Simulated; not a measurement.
# VRh3, a composed functional: a self-consistent calculation at fixed positions

Program: an electronic-structure code (development build), plane waves with its own PAW datasets. The cell is strained, with displaced atoms. It was generated, and needn't be a real material.

## Input

Lengths are in Å, energies in eV and positions fractional. Keys for the starting density, mixing and convergence are left out.

```yaml
crystal:
  lattice:
    - [3.752296, -0.021269, -0.006788]
    - [-0.021269, 3.748645, 0.017136]
    - [-0.006788, 0.017136, 3.695599]
  atoms:
    - { symbol: V, position: [0.094478, 0.005473, 0.906686] }
    - { symbol: Rh, position: [0.988093, 0.536991, 0.388649] }
    - { symbol: Rh, position: [0.515616, 0.113668, 0.447082] }
    - { symbol: Rh, position: [0.538147, 0.555013, 0.889738] }
kpoints:
  mp_grid: { grid: [5, 5, 5], shift: [0.0, 0.0, 0.0] }
magnetization:
  spin_polarized: false
scf:
  occupations: { method: fermi_dirac }
  lower_state_search: "off"
hamiltonian:
  pseudopotentials: { kind: paw }
  xc: { exchange: r2scan, correlation: pbe }
basis:
  ecutwfc: 500
```

## Result

- Free energy: -22161.2398 eV per cell, -5540.3100 eV per atom (its zero depends on the PAW datasets)
- Energy extrapolated to zero smearing: -22161.1876 eV per cell
- Valence electrons: 64
- k-points at the start of the run: 63
- Spin: not polarised

Electrons near each atom are the smooth valence density's integral over a sphere (radii in Å: V 1.40, Rh 1.40). The spheres may overlap, only waves up to 11 Å⁻¹ are summed, and the values aren't ionic charges.

| Atom | Electrons |
|---|---|
| V 1 | 12.62 |
| Rh 2 | 16.77 |
| Rh 3 | 16.87 |
| Rh 4 | 16.84 |

Long-wave Fourier components of the smooth valence density, as the integral over the cell of the density times exp(-iG·r), in electrons:

| h k l | d, Å | Re | Im |
|---|---|---|---|
| 1 0 0 | 3.752 | -4.21 | -0.27 |
| 0 1 0 | 3.748 | -4.93 | -1.37 |
| 0 0 1 | 3.696 | -3.78 | 1.13 |
| 1 -1 0 | 2.667 | -1.05 | -11.5 |
| 0 1 1 | 2.644 | -2.95 | 8.58 |
| 1 0 -1 | 2.638 | -1.92 | 2.31 |
| 1 1 0 | 2.637 | -1.98 | -1.27 |
| 1 0 1 | 2.628 | 1.38 | -8.68 |
| 0 1 -1 | 2.620 | 2.16 | 4.41 |
| 1 -1 -1 | 2.172 | 22.9 | -10.5 |
| 1 -1 1 | 2.153 | 19.6 | 17.8 |
| 1 1 1 | 2.151 | 26.4 | 0.93 |
| 1 1 -1 | 2.143 | 12.1 | -25.0 |
| 2 0 0 | 1.876 | 19.1 | -7.84 |

This state isn't known to be the ground state.
